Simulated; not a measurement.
# Y4Cu2Ni2O10, PBE +U: a self-consistent calculation at fixed positions

Program: an electronic-structure code (development build), plane waves with its own PAW datasets. The cell is a known structure type with other elements put in, at an estimated volume. It was generated, and needn't be a real material.

## Input

Lengths are in Å, energies in eV and positions fractional. Keys for the starting density, mixing and convergence are left out.

```yaml
crystal:
  lattice:
    - [3.48865329, 5.34617496, 0.0]
    - [5.23297993, 2.67308748, -5.2603508]
    - [1.74432664, 8.01926245, -5.2603508]
  atoms:
    - { symbol: "Y", position: [0.1544, 0.0478, 0.5478] }
    - { symbol: "Y", position: [0.6544, 0.5478, 0.0478] }
    - { symbol: "Y", position: [0.3456, 0.4522, 0.9522] }
    - { symbol: "Y", position: [0.8456, 0.9522, 0.4522] }
    - { symbol: Cu, position: [0.0, 0.0, 0.0], spin: 1.0 }
    - { symbol: Cu, position: [0.5, 0.5, 0.5], spin: 1.0 }
    - { symbol: Ni, position: [0.0, 0.5, 0.5], spin: -2.0 }
    - { symbol: Ni, position: [0.5, 0.0, 0.0], spin: -2.0 }
    - { symbol: O, position: [0.08075, 0.26965, 0.02955] }
    - { symbol: O, position: [0.58075, 0.76965, 0.52955] }
    - { symbol: O, position: [0.32085, 0.02955, 0.26965] }
    - { symbol: O, position: [0.82085, 0.52955, 0.76965] }
    - { symbol: O, position: [0.41925, 0.23035, 0.47045] }
    - { symbol: O, position: [0.91925, 0.73035, 0.97045] }
    - { symbol: O, position: [0.17915, 0.47045, 0.23035] }
    - { symbol: O, position: [0.67915, 0.97045, 0.73035] }
    - { symbol: O, position: [0.25, 0.75, 0.25] }
    - { symbol: O, position: [0.75, 0.25, 0.75] }
kpoints:
  mp_grid: { grid: [5, 4, 4], shift: [0.5, 0.0, 0.0] }
magnetization:
  spin_polarized: true
scf:
  occupations: { method: gaussian, width: 0.0224 }
hamiltonian:
  pseudopotentials: { kind: paw }
  xc: pbe
  hubbard:
    projectors: all-electron-ortho-atomic
    sites: [{ species: Ni, l: d, u_eff: 5.61 }]
basis:
  ecutwfc: 420
```

## Result

- Free energy: -46000.9311 eV per cell, -2555.6073 eV per atom (its zero depends on the PAW datasets)
- Energy extrapolated to zero smearing: -46000.9292 eV per cell
- Valence electrons: 178
- k-points at the start of the run: 42
- Spin: collinear
- Total spin moment of the cell: about -3.1 μB

Electrons near each atom are the smooth valence density's integral over a sphere (radii in Å: Y 1.40, Cu 1.40, Ni 1.38, O 0.95). The spheres may overlap, only waves up to 11 Å⁻¹ are summed, and the values aren't ionic charges. The spin moments are the program's own, from other spheres that don't overlap.

| Atom | Electrons | Spin moment, μB |
|---|---|---|
| Y 1 | 9.63 | 0.00 |
| Y 2 | 9.63 | 0.00 |
| Y 3 | 9.63 | 0.00 |
| Y 4 | 9.63 | 0.00 |
| Cu 5 | 17.83 | -0.17 |
| Cu 6 | 17.83 | -0.17 |
| Ni 7 | 19.06 | -1.19 |
| Ni 8 | 19.06 | -1.19 |
| O 9 | 5.77 | -0.04 |
| O 10 | 5.77 | -0.04 |
| O 11 | 5.77 | -0.04 |
| O 12 | 5.77 | -0.04 |
| O 13 | 5.77 | -0.04 |
| O 14 | 5.77 | -0.04 |
| O 15 | 5.77 | -0.04 |
| O 16 | 5.77 | -0.04 |
| O 17 | 5.96 | 0.03 |
| O 18 | 5.96 | 0.03 |

Long-wave Fourier components of the smooth valence density, as its integral over the cell times exp(-iG·r), in electrons:

| h k l | d, Å | Re | Im |
|---|---|---|---|
| 0 1 1 | 5.260 | 36.6 | 0.00 |
| 1 0 1 | 4.766 | -19.6 | 0.00 |
| 1 1 2 | 4.766 | -19.6 | 0.00 |
| 1 1 0 | 3.311 | -3.94 | 0.00 |
| 1 2 1 | 3.311 | -3.94 | 0.00 |
| 1 2 3 | 2.932 | 11.9 | 0.00 |
| 1 -1 0 | 2.932 | 11.9 | 0.00 |
| 0 1 -1 | 2.922 | 27.6 | 0.00 |
| 2 2 2 | 2.922 | 27.6 | 0.00 |
| 2 1 3 | 2.673 | 46.6 | 0.00 |
| 0 2 2 | 2.630 | 40.3 | 0.00 |
| 0 2 0 | 2.554 | 57.5 | 0.00 |
| 0 0 2 | 2.554 | 57.5 | 0.00 |
| 2 1 1 | 2.554 | 57.5 | 0.00 |

This state isn't known to be the ground state.
